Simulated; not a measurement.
# IO6HoSr2B, PBE: a self-consistent calculation at fixed positions

Program: an electronic-structure code (development build), plane waves with its own PAW datasets. The cell is a crystal's, with a point defect. It was generated, and needn't be a real material.

## Input

Lengths are in Å, energies in eV and positions fractional. Keys for the starting density, mixing and convergence are left out.

```yaml
crystal:
  lattice:
    - [-0.043785, 4.227708, 4.26955]
    - [4.295275, -0.021221, 4.246986]
    - [4.306916, 4.216786, -0.032863]
  atoms:
    - { symbol: I, position: [0.987237, 0.011213, 0.98692] }
    - { symbol: O, position: [0.735284, 0.252679, 0.253451] }
    - { symbol: O, position: [0.260537, 0.765584, 0.230424] }
    - { symbol: O, position: [0.24301, 0.766488, 0.73336] }
    - { symbol: O, position: [0.727608, 0.248072, 0.768997] }
    - { symbol: O, position: [0.262035, 0.256544, 0.737369] }
    - { symbol: O, position: [0.747184, 0.734067, 0.257075] }
    - { symbol: Ho, position: [0.48354, 0.490249, 0.518544] }
    - { symbol: Sr, position: [0.230952, 0.248798, 0.24769] }
    - { symbol: Sr, position: [0.754349, 0.756423, 0.769349] }
    - { symbol: B, position: [0.06117, 0.346806, 0.666162] }
kpoints:
  mp_grid: { grid: [4, 4, 4], shift: [0.0, 0.0, 0.5] }
magnetization:
  spin_polarized: false
scf:
  occupations: { method: fermi_dirac }
  lower_state_search: "off"
hamiltonian:
  pseudopotentials: { kind: paw }
  xc: pbe
basis:
  ecutwfc: 420
```

## Result

- Free energy: -29476.5569 eV per cell, -2679.6870 eV per atom (its zero depends on the PAW datasets)
- Energy extrapolated to zero smearing: -29476.2435 eV per cell
- Valence electrons: 97
- k-points at the start of the run: 32
- Spin: not polarised

Electrons near each atom are the smooth valence density's integral over a sphere (radii in Å: I 1.40, O 0.95, Ho 1.40, Sr 1.40, B 1.15). The spheres may overlap, only waves up to 11 Å⁻¹ are summed, and the values aren't ionic charges.

| Atom | Electrons |
|---|---|
| I 1 | 15.36 |
| O 2 | 5.61 |
| O 3 | 5.61 |
| O 4 | 5.64 |
| O 5 | 5.72 |
| O 6 | 6.09 |
| O 7 | 5.60 |
| Ho 8 | 19.71 |
| Sr 9 | 8.01 |
| Sr 10 | 8.05 |
| B 11 | 4.52 |

Long-wave Fourier components of the smooth valence density, as its integral over the cell times exp(-iG·r), in electrons:

| h k l | d, Å | Re | Im |
|---|---|---|---|
| 1 0 0 | 4.967 | -2.66 | -1.38 |
| 0 0 1 | 4.950 | -4.19 | 4.74 |
| 0 1 0 | 4.933 | -4.70 | -3.69 |
| 1 1 1 | 4.901 | -5.25 | -0.47 |
| 0 1 1 | 4.323 | 28.9 | 0.22 |
| 1 1 0 | 4.274 | 24.8 | 1.31 |
| 1 0 1 | 4.233 | 26.0 | 4.52 |
| 1 0 -1 | 3.059 | 22.4 | 3.53 |
| 1 -1 0 | 3.036 | 23.4 | 1.58 |
| 1 2 1 | 3.020 | 22.3 | -0.09 |
| 1 1 2 | 3.013 | 23.1 | 0.99 |
| 0 1 -1 | 3.011 | 23.1 | 1.92 |
| 2 1 1 | 3.004 | 24.5 | 3.78 |
| 1 -1 -1 | 2.613 | -3.36 | -1.69 |

This state isn't known to be the ground state.
